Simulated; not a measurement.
# Y2As2Mn2F2, PBE with spin-orbit coupling: a self-consistent calculation at fixed positions

Program: an electronic-structure code (development build), plane waves with its own PAW datasets. The cell is a known structure type with other elements put in, at an estimated volume. It was generated, and needn't be a real material.

## Input

Lengths are in Å, energies in eV and positions fractional. Keys for the starting density, mixing and convergence are left out.

```yaml
crystal:
  lattice:
    - [4.05121, 0.0, 0.0]
    - [0.0, 4.05121, 0.0]
    - [0.0, 0.0, 8.927196]
  atoms:
    - { symbol: "Y", position: [0.5, 0.0, 0.34531] }
    - { symbol: "Y", position: [0.0, 0.5, 0.65469] }
    - { symbol: As, position: [0.0, 0.5, 0.1684] }
    - { symbol: As, position: [0.5, 0.0, 0.8316] }
    - { symbol: Mn, position: [0.0, 0.0, 0.0], spin: 4.5, spin_axis: [0.0, 0.0, 1.0] }
    - { symbol: Mn, position: [0.5, 0.5, 0.0], spin: -4.5, spin_axis: [0.0, 0.0, 1.0] }
    - { symbol: F, position: [0.5, 0.5, 0.5] }
    - { symbol: F, position: [0.0, 0.0, 0.5] }
kpoints:
  mp_grid: { grid: [5, 5, 2], shift: [0.5, 0.5, 0.5] }
magnetization:
  noncollinear: true
  spin_orbit: true
scf:
  occupations: { method: fermi_dirac }
hamiltonian:
  pseudopotentials: { kind: paw_fr }
  xc: pbe
basis:
  ecutwfc: 420
```

## Result

- Free energy: -26833.7683 eV per cell, -3354.2210 eV per atom (its zero depends on the PAW datasets)
- Energy extrapolated to zero smearing: -26833.6547 eV per cell
- Valence electrons: 96
- k-points at the start of the run: 9
- Spin: spinor wavefunctions
- Total spin moment of the cell: about (0.0, 0.0, 0.0) μB

Electrons near each atom are the smooth valence density's integral over a sphere (radii in Å: Y 1.40, As 1.40, Mn 1.40, F 0.96). The spheres may overlap, only waves up to 11 Å⁻¹ are summed, and the values aren't ionic charges. The spin moments are the program's own, under a smooth weight round each atom that overlaps its neighbours', so an atom can show some of a neighbour's spin and they needn't add up to the total.

| Atom | Electrons | Spin moment (x, y, z), μB |
|---|---|---|
| Y 1 | 8.71 | 0.00, 0.00, 0.00 |
| Y 2 | 8.71 | 0.00, 0.00, 0.00 |
| As 3 | 14.25 | 0.00, 0.00, 0.00 |
| As 4 | 14.25 | 0.00, 0.00, 0.00 |
| Mn 5 | 14.38 | 0.00, 0.00, 3.00 |
| Mn 6 | 14.38 | 0.00, 0.00, -3.00 |
| F 7 | 6.72 | 0.00, 0.00, -0.01 |
| F 8 | 6.72 | 0.00, 0.00, 0.01 |

Long-wave Fourier components of the smooth valence density, as its integral over the cell times exp(-iG·r), in electrons:

| h k l | d, Å | Re | Im |
|---|---|---|---|
| 0 0 1 | 8.927 | 18.0 | 0.00 |
| 0 0 2 | 4.464 | 19.0 | 0.00 |
| 0 1 1 | 3.689 | 0.00 | 9.30 |
| 0 1 -1 | 3.689 | 0.00 | -9.30 |
| 1 0 1 | 3.689 | 0.00 | -9.30 |
| 1 0 -1 | 3.689 | 0.00 | 9.30 |
| 0 1 2 | 3.000 | 0.00 | 26.8 |
| 0 1 -2 | 3.000 | 0.00 | -26.8 |
| 1 0 2 | 3.000 | 0.00 | -26.8 |
| 1 0 -2 | 3.000 | 0.00 | 26.8 |
| 0 0 3 | 2.976 | -0.17 | 0.00 |
| 1 1 0 | 2.865 | 1.44 | 0.00 |
| 1 -1 0 | 2.865 | 1.44 | 0.00 |
| 1 1 1 | 2.728 | 5.19 | 0.00 |

A later search on this cell and these settings reached a state 13 meV per atom lower, so the state above isn't the ground state.
